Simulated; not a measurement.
# B2Te4Bi, PBE: a self-consistent calculation at fixed positions

Program: an electronic-structure code (development build), plane waves with its own PAW datasets. The cell is a known structure type with other elements put in, then strained and with its atoms displaced. It was generated, and needn't be a real material.

## Input

Lengths are in Å, energies in eV and positions fractional. Keys for the starting density, mixing and convergence are left out.

```yaml
crystal:
  lattice:
    - [-0.00345, 5.786225, 0.015513]
    - [5.766023, -0.00345, 0.007838]
    - [2.873381, 2.875742, -5.82488]
  atoms:
    - { symbol: B, position: [0.737806, 0.250612, 0.464342] }
    - { symbol: Te, position: [0.396754, 0.421594, 0.738035] }
    - { symbol: Te, position: [0.610361, 0.104352, 0.246866] }
    - { symbol: Te, position: [0.881623, 0.872405, 0.769365] }
    - { symbol: Te, position: [0.205556, 0.651652, 0.225225] }
    - { symbol: Bi, position: [0.037981, 0.001281, 0.963009] }
    - { symbol: B, position: [0.489556, 0.528495, 0.01584] }
kpoints:
  mp_grid: { grid: [4, 4, 3], shift: [0.0, 0.5, 0.5] }
magnetization:
  spin_polarized: false
scf:
  occupations: { method: fermi_dirac }
  lower_state_search: "off"
hamiltonian:
  pseudopotentials: { kind: paw }
  xc: pbe
basis:
  ecutwfc: 420
```

## Result

- Free energy: -40618.1858 eV per cell, -5802.5980 eV per atom (its zero depends on the PAW datasets)
- Energy extrapolated to zero smearing: -40618.1086 eV per cell
- Valence electrons: 85
- k-points at the start of the run: 24
- Spin: not polarised

Electrons near each atom are the smooth valence density's integral over a sphere (radii in Å: B 1.15, Te 1.40, Bi 1.40). The spheres may overlap, only waves up to 11 Å⁻¹ are summed, and the values aren't ionic charges.

| Atom | Electrons |
|---|---|
| B 1 | 2.20 |
| Te 2 | 14.11 |
| Te 3 | 14.11 |
| Te 4 | 14.44 |
| Te 5 | 14.29 |
| Bi 6 | 13.44 |
| B 7 | 2.57 |

Long-wave Fourier components of the smooth valence density, as its integral over the cell times exp(-iG·r), in electrons:

| h k l | d, Å | Re | Im |
|---|---|---|---|
| 0 0 1 | 5.837 | 15.0 | 2.11 |
| 1 0 0 | 5.195 | 1.69 | -3.94 |
| 0 1 0 | 5.175 | 9.75 | 3.96 |
| 1 0 1 | 5.173 | 7.37 | 3.41 |
| 0 1 1 | 5.164 | 9.09 | 3.16 |
| 1 -1 0 | 4.087 | 10.3 | 3.44 |
| 1 1 1 | 4.082 | 9.11 | 1.73 |
| 1 1 0 | 3.354 | 20.3 | 35.4 |
| 1 -1 -1 | 3.351 | 6.85 | -43.3 |
| 1 -1 1 | 3.345 | 13.3 | 41.0 |
| 1 1 2 | 3.336 | 4.80 | -37.1 |
| 1 0 -1 | 3.237 | 11.5 | -9.87 |
| 0 1 -1 | 3.229 | 8.35 | 5.83 |
| 0 1 2 | 3.221 | 6.27 | 3.53 |

This state isn't known to be the ground state.
